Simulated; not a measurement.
# K2Au2S2, PBE: a self-consistent calculation at fixed positions

Program: an electronic-structure code (development build), plane waves with its own PAW datasets. The cell is strained, with displaced atoms. It was generated, and needn't be a real material.

## Input

Lengths are in Å, energies in eV and positions fractional. Keys for the starting density, mixing and convergence are left out.

```yaml
crystal:
  lattice:
    - [3.264726, 4.09894, 0.070419]
    - [3.218853, -4.062101, -0.02793]
    - [-0.043945, -0.081685, -6.472004]
  atoms:
    - { symbol: K, position: [0.371977, 0.616443, 0.747017] }
    - { symbol: K, position: [0.639074, 0.375991, 0.242746] }
    - { symbol: Au, position: [0.005485, 0.997406, 0.994628] }
    - { symbol: Au, position: [0.998306, 0.004476, 0.499726] }
    - { symbol: S, position: [0.794973, 0.22335, 0.749025] }
    - { symbol: S, position: [0.201281, 0.786961, 0.258622] }
kpoints:
  mp_grid: { grid: [4, 4, 3], shift: [0.0, 0.0, 0.5] }
magnetization:
  spin_polarized: false
scf:
  occupations: { method: fermi_dirac }
  lower_state_search: "off"
hamiltonian:
  pseudopotentials: { kind: paw }
  xc: pbe
basis:
  ecutwfc: 420
```

## Result

- Free energy: -31182.9312 eV per cell, -5197.1552 eV per atom (its zero depends on the PAW datasets)
- Energy extrapolated to zero smearing: -31182.9312 eV per cell
- Valence electrons: 68
- k-points at the start of the run: 26
- Spin: not polarised

Electrons near each atom are the smooth valence density's integral over a sphere (radii in Å: K 1.40, Au 1.40, S 1.32). The spheres may overlap, only waves up to 11 Å⁻¹ are summed, and the values aren't ionic charges.

| Atom | Electrons |
|---|---|
| K 1 | 7.82 |
| K 2 | 7.82 |
| Au 3 | 17.90 |
| Au 4 | 17.88 |
| S 5 | 5.38 |
| S 6 | 5.40 |

Long-wave Fourier components of the smooth valence density, as the integral over the cell of the density times exp(-iG·r), in electrons:

| h k l | d, Å | Re | Im |
|---|---|---|---|
| 0 0 1 | 6.470 | -0.12 | 0.56 |
| 1 0 0 | 5.103 | 25.2 | -0.02 |
| 0 1 0 | 5.048 | 23.4 | -0.49 |
| 1 -1 0 | 4.079 | 21.5 | -0.47 |
| 1 0 -1 | 4.058 | -2.08 | -0.21 |
| 0 1 1 | 3.990 | -1.20 | 0.18 |
| 0 1 -1 | 3.971 | 0.87 | 0.17 |
| 1 0 1 | 3.958 | 1.78 | -0.12 |
| 1 -1 -1 | 3.490 | 14.5 | -2.41 |
| 1 -1 1 | 3.413 | -13.9 | -0.52 |
| 1 1 0 | 3.241 | 41.2 | -0.68 |
| 0 0 2 | 3.235 | 8.10 | 0.49 |
| 1 1 -1 | 2.913 | 0.34 | -0.41 |
| 1 1 1 | 2.883 | -0.38 | 0.32 |

This state isn't known to be the ground state.
